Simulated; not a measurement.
# Ni4Fe4Li2, a composed functional: a self-consistent calculation at fixed positions

Program: an electronic-structure code (development build), plane waves with its own PAW datasets. The cell is a known structure type with other elements put in, at an estimated volume. It was generated, and needn't be a real material.

## Input

Lengths are in Å, energies in eV and positions fractional. Keys for the starting density, mixing and convergence are left out.

```yaml
crystal:
  lattice:
    - [2.759918, 2.271625, 0.0]
    - [2.759918, -2.271625, 0.0]
    - [0.0, 0.0, -9.621499]
  atoms:
    - { symbol: Ni, position: [0.2038, 0.2038, 0.0] }
    - { symbol: Ni, position: [0.7962, 0.7962, 0.5] }
    - { symbol: Ni, position: [0.7962, 0.7962, 0.0] }
    - { symbol: Ni, position: [0.2038, 0.2038, 0.5] }
    - { symbol: Fe, position: [0.3117, 0.6883, 0.432] }
    - { symbol: Fe, position: [0.6883, 0.3117, 0.932] }
    - { symbol: Fe, position: [0.6883, 0.3117, 0.568] }
    - { symbol: Fe, position: [0.3117, 0.6883, 0.068] }
    - { symbol: Li, position: [0.2027, 0.7973, 0.75] }
    - { symbol: Li, position: [0.7973, 0.2027, 0.25] }
kpoints:
  mp_grid: { grid: [5, 5, 2], shift: [0.0, 0.0, 0.0] }
magnetization:
  spin_polarized: false
scf:
  occupations: { method: fermi_dirac }
  lower_state_search: "off"
hamiltonian:
  pseudopotentials: { kind: paw }
  xc: { exchange: pbe, correlation: none }
basis:
  ecutwfc: 420
```

## Result

- Free energy: -41386.6669 eV per cell, -4138.6667 eV per atom (its zero depends on the PAW datasets)
- Energy extrapolated to zero smearing: -41386.4774 eV per cell
- Valence electrons: 142
- k-points at the start of the run: 18
- Spin: not polarised

Electrons near each atom are the smooth valence density's integral over a sphere (radii in Å: Ni 1.38, Fe 1.40, Li 1.40). The spheres may overlap, only waves up to 11 Å⁻¹ are summed, and the values aren't ionic charges.

| Atom | Electrons |
|---|---|
| Ni 1 | 20.03 |
| Ni 2 | 20.03 |
| Ni 3 | 20.03 |
| Ni 4 | 20.03 |
| Fe 5 | 17.92 |
| Fe 6 | 17.92 |
| Fe 7 | 17.92 |
| Fe 8 | 17.92 |
| Li 9 | 2.63 |
| Li 10 | 2.63 |

Long-wave Fourier components of the smooth valence density, as its integral over the cell times exp(-iG·r), in electrons:

| h k l | d, Å | Re | Im |
|---|---|---|---|
| 0 0 2 | 4.811 | 95.5 | 0.00 |
| 0 1 0 | 3.508 | -0.98 | 0.00 |
| 1 0 0 | 3.508 | -0.98 | 0.00 |
| 0 1 1 | 3.296 | 14.7 | 0.00 |
| 0 1 -1 | 3.296 | -14.7 | 0.00 |
| 1 0 1 | 3.296 | -14.7 | 0.00 |
| 1 0 -1 | 3.296 | 14.7 | 0.00 |
| 0 1 2 | 2.834 | 3.03 | 0.00 |
| 0 1 -2 | 2.834 | 3.03 | 0.00 |
| 1 0 2 | 2.834 | 3.03 | 0.00 |
| 1 0 -2 | 2.834 | 3.03 | 0.00 |
| 1 1 0 | 2.760 | 3.56 | 0.00 |
| 0 0 4 | 2.405 | 46.1 | 0.00 |
| 1 1 2 | 2.394 | -17.2 | 0.00 |

This state isn't known to be the ground state.
